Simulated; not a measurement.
# Ga2Cl6Rb2, a composed functional: a self-consistent calculation at fixed positions

Program: an electronic-structure code (development build), plane waves with its own PAW datasets. The cell is a known structure type with other elements put in, at an estimated volume. It was generated, and needn't be a real material.

## Input

Lengths are in Å, energies in eV and positions fractional. Keys for the starting density, mixing and convergence are left out.

```yaml
crystal:
  lattice:
    - [8.091615, 0.0, 0.0]
    - [0.0, 7.031034, 0.0]
    - [-1.652916, 0.0, 5.637925]
  atoms:
    - { symbol: Ga, position: [0.1205, 0.25, 0.0738] }
    - { symbol: Ga, position: [0.8795, 0.75, 0.9262] }
    - { symbol: Cl, position: [0.1256, 0.25, 0.6761] }
    - { symbol: Cl, position: [0.8744, 0.75, 0.3239] }
    - { symbol: Cl, position: [0.3233, 0.0062, 0.1878] }
    - { symbol: Cl, position: [0.6767, 0.5062, 0.8122] }
    - { symbol: Cl, position: [0.6767, 0.9938, 0.8122] }
    - { symbol: Cl, position: [0.3233, 0.4938, 0.1878] }
    - { symbol: Rb, position: [0.7057, 0.25, 0.3257] }
    - { symbol: Rb, position: [0.2943, 0.75, 0.6743] }
kpoints:
  mp_grid: { grid: [1, 2, 2], shift: [0, 0, 0] }
magnetization:
  spin_polarized: false
scf:
  occupations: { method: fermi_dirac }
hamiltonian:
  pseudopotentials: { kind: paw }
  xc: { exchange: pbesol, correlation: pbesol, exx: { coeff: 0.068 } }
basis:
  ecutwfc: 420
```

## Result

The hybrid ran on the mesh above. Its free energy and density were then corrected to a 3×3×3 mesh, by adding the change that a PBEsol run showed between the two meshes.

- Free energy: -20322.8096 eV per cell, -2032.2810 eV per atom (its zero depends on the PAW datasets)
- Valence electrons: 86
- k-points at the start of the run: 4
- Spin: not polarised

Electrons near each atom are the smooth valence density's integral over a sphere (radii in Å: Ga 1.40, Cl 1.28, Rb 1.40). The spheres may overlap, only waves up to 11 Å⁻¹ are summed, and the values aren't ionic charges.

| Atom | Electrons |
|---|---|
| Ga 1 | 11.84 |
| Ga 2 | 11.84 |
| Cl 3 | 6.16 |
| Cl 4 | 6.16 |
| Cl 5 | 6.19 |
| Cl 6 | 6.19 |
| Cl 7 | 6.19 |
| Cl 8 | 6.19 |
| Rb 9 | 7.43 |
| Rb 10 | 7.43 |

Long-wave Fourier components of the smooth valence density, as its integral over the cell times exp(-iG·r), in electrons:

| h k l | d, Å | Re | Im |
|---|---|---|---|
| 1 0 0 | 7.765 | 10.8 | 0.00 |
| 0 0 1 | 5.638 | 17.6 | 0.00 |
| 1 0 -1 | 5.330 | 15.8 | 0.00 |
| 1 1 0 | 5.212 | -11.3 | 0.00 |
| 1 -1 0 | 5.212 | 11.3 | 0.00 |
| 0 1 1 | 4.399 | -11.6 | 0.00 |
| 0 1 -1 | 4.399 | 11.6 | 0.00 |
| 1 1 -1 | 4.248 | -17.8 | 0.00 |
| 1 -1 -1 | 4.248 | 17.8 | 0.00 |
| 1 0 1 | 4.052 | 1.77 | 0.00 |
| 2 0 0 | 3.882 | -19.6 | 0.00 |
| 2 0 -1 | 3.724 | -6.63 | 0.00 |
| 0 2 0 | 3.515 | -20.8 | 0.00 |
| 1 1 1 | 3.511 | -11.9 | 0.00 |

This state isn't known to be the ground state.
